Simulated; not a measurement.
# Te6Ce2, PBE: a self-consistent calculation at fixed positions

Program: an electronic-structure code (development build), plane waves with its own PAW datasets. The cell matches entry 4124101 of the Crystallography Open Database, at 1.030 times its volume per atom.

## Input

Lengths are in Å, energies in eV and positions fractional. Keys for the starting density, mixing and convergence are left out.

```yaml
crystal:
  lattice:
    - [2.20801215, 13.11366951, 0.0]
    - [2.20801215, -13.11366951, 0.0]
    - [0.0, 0.0, -4.42783887]
  atoms:
    - { symbol: Te, position: [0.99311, 0.85369, 0.25], spin: 0.0 }
    - { symbol: Te, position: [0.85369, 0.99311, 0.75], spin: 0.0 }
    - { symbol: Ce, position: [0.08891, 0.75109, 0.75], spin: 1.0 }
    - { symbol: Ce, position: [0.75109, 0.08891, 0.25], spin: -1.0 }
    - { symbol: Te, position: [0.35218, 0.49222, 0.25], spin: 0.0 }
    - { symbol: Te, position: [0.49222, 0.35218, 0.75], spin: 0.0 }
    - { symbol: Te, position: [0.21373, 0.62207, 0.75], spin: 0.0 }
    - { symbol: Te, position: [0.62207, 0.21373, 0.25], spin: 0.0 }
kpoints:
  mp_grid: { grid: [4, 4, 4], shift: [0.5, 0.5, 0.0] }
magnetization:
  spin_polarized: true
scf:
  occupations: { method: fermi_dirac, width: 0.0127 }
hamiltonian:
  pseudopotentials: { kind: paw }
  xc: pbe
basis:
  ecutwfc: 420
```

## Result

- Free energy: -55038.7052 eV per cell, -6879.8382 eV per atom (its zero depends on the PAW datasets)
- Energy extrapolated to zero smearing: -55038.7015 eV per cell
- Valence electrons: 120
- k-points at the start of the run: 24
- Spin: collinear
- Total spin moment of the cell: about 0.0 μB

Electrons near each atom are the smooth valence density's integral over a sphere (radii in Å: Te 1.40, Ce 1.40). The spheres may overlap, only waves up to 11 Å⁻¹ are summed, and the values aren't ionic charges. The spin moments are the program's own, from other spheres that don't overlap.

| Atom | Electrons | Spin moment, μB |
|---|---|---|
| Te 1 | 14.01 | 0.03 |
| Te 2 | 14.01 | -0.03 |
| Ce 3 | 9.26 | 0.89 |
| Ce 4 | 9.26 | -0.89 |
| Te 5 | 14.01 | -0.02 |
| Te 6 | 14.01 | 0.02 |
| Te 7 | 14.19 | 0.02 |
| Te 8 | 14.19 | -0.02 |

Long-wave Fourier components of the smooth valence density, as its integral over the cell times exp(-iG·r), in electrons:

| h k l | d, Å | Re | Im |
|---|---|---|---|
| 1 -1 0 | 13.114 | 1.70 | 0.00 |
| 2 -2 0 | 6.557 | -7.39 | 0.00 |
| 3 -3 0 | 4.371 | -23.7 | 0.00 |
| 0 1 0 | 4.355 | 0.25 | -0.15 |
| 1 0 0 | 4.355 | 0.25 | -0.15 |
| 1 -1 1 | 4.195 | -1.04 | 0.00 |
| 1 -1 -1 | 4.195 | 1.04 | 0.00 |
| 1 -2 0 | 3.942 | 3.88 | -2.35 |
| 2 -1 0 | 3.942 | 3.88 | 2.35 |
| 2 -2 1 | 3.670 | 9.27 | 0.00 |
| 2 -2 -1 | 3.670 | -9.27 | 0.00 |
| 2 -3 0 | 3.378 | -12.5 | 7.08 |
| 3 -2 0 | 3.378 | -12.5 | -7.07 |
| 4 -4 0 | 3.278 | -56.8 | 0.00 |

This state isn't known to be the ground state. An open f shell has many self-consistent states, and a run often ends in a higher one.
